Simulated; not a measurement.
# La4Ge6Hf4, r2SCAN: a self-consistent calculation at fixed positions

Program: an electronic-structure code (development build), plane waves with its own PAW datasets. The cell is a known structure type with other elements put in, then strained and with its atoms displaced. It was generated, and needn't be a real material.

## Input

Lengths are in Å, energies in eV and positions fractional. Keys for the starting density, mixing and convergence are left out.

```yaml
crystal:
  lattice:
    - [4.721933, -0.020651, -0.082763]
    - [2.40453, -10.412008, -0.100403]
    - [0.128958, -0.043594, -7.160516]
  atoms:
    - { symbol: La, position: [0.440433, 0.104113, 0.739758] }
    - { symbol: La, position: [0.571882, 0.885766, 0.248715] }
    - { symbol: La, position: [0.654224, 0.682192, 0.750267] }
    - { symbol: La, position: [0.325966, 0.314684, 0.245449] }
    - { symbol: Ge, position: [0.070944, 0.878626, 0.934474] }
    - { symbol: Ge, position: [0.924391, 0.121315, 0.42364] }
    - { symbol: Ge, position: [0.935607, 0.127125, 0.070609] }
    - { symbol: Ge, position: [0.088738, 0.882834, 0.564275] }
    - { symbol: Ge, position: [0.282937, 0.449626, 0.729733] }
    - { symbol: Ge, position: [0.722651, 0.562634, 0.242956] }
    - { symbol: Hf, position: [0.183303, 0.619761, 0.434214] }
    - { symbol: Hf, position: [0.813708, 0.371257, 0.944061] }
    - { symbol: Hf, position: [0.817983, 0.371628, 0.554454] }
    - { symbol: Hf, position: [0.196263, 0.614803, 0.06483] }
kpoints:
  mp_grid: { grid: [4, 2, 3], shift: [0.0, 0.5, 0.0] }
magnetization:
  spin_polarized: false
scf:
  occupations: { method: fermi_dirac, width: 0.0251 }
  lower_state_search: "off"
hamiltonian:
  pseudopotentials: { kind: paw }
  xc: r2scan
basis:
  ecutwfc: 500
```

## Result

- Free energy: -113815.1618 eV per cell, -8129.6544 eV per atom (its zero depends on the PAW datasets)
- Energy extrapolated to zero smearing: -113815.1503 eV per cell
- Valence electrons: 232
- k-points at the start of the run: 12
- Spin: not polarised

Electrons near each atom are the smooth valence density's integral over a sphere (radii in Å: La 1.40, Ge 1.40, Hf 1.40). The spheres may overlap, only waves up to 11 Å⁻¹ are summed, and the values aren't ionic charges.

| Atom | Electrons |
|---|---|
| La 1 | 8.09 |
| La 2 | 8.12 |
| La 3 | 8.22 |
| La 4 | 8.27 |
| Ge 5 | 12.92 |
| Ge 6 | 13.02 |
| Ge 7 | 13.01 |
| Ge 8 | 12.95 |
| Ge 9 | 13.12 |
| Ge 10 | 13.16 |
| Hf 11 | 24.09 |
| Hf 12 | 24.00 |
| Hf 13 | 24.01 |
| Hf 14 | 24.07 |

Long-wave Fourier components of the smooth valence density, as its integral over the cell times exp(-iG·r), in electrons:

| h k l | d, Å | Re | Im |
|---|---|---|---|
| 0 1 0 | 10.401 | -50.6 | -1.76 |
| 0 0 1 | 7.157 | -1.16 | -4.22 |
| 0 1 1 | 5.928 | 12.9 | 2.27 |
| 0 1 -1 | 5.864 | -13.4 | -1.86 |
| 0 2 0 | 5.200 | 15.4 | -1.27 |
| 1 1 0 | 4.611 | 51.7 | -1.78 |
| 1 0 0 | 4.594 | 51.2 | -1.75 |
| 0 2 1 | 4.230 | -44.4 | -0.49 |
| 0 2 -1 | 4.184 | 41.9 | -1.18 |
| 1 1 1 | 3.943 | 8.08 | -0.79 |
| 1 0 1 | 3.924 | -3.21 | -0.92 |
| 1 2 0 | 3.917 | -36.3 | -5.59 |
| 1 -1 0 | 3.887 | -41.7 | 4.96 |
| 1 1 -1 | 3.812 | -5.65 | -2.36 |

This state isn't known to be the ground state.
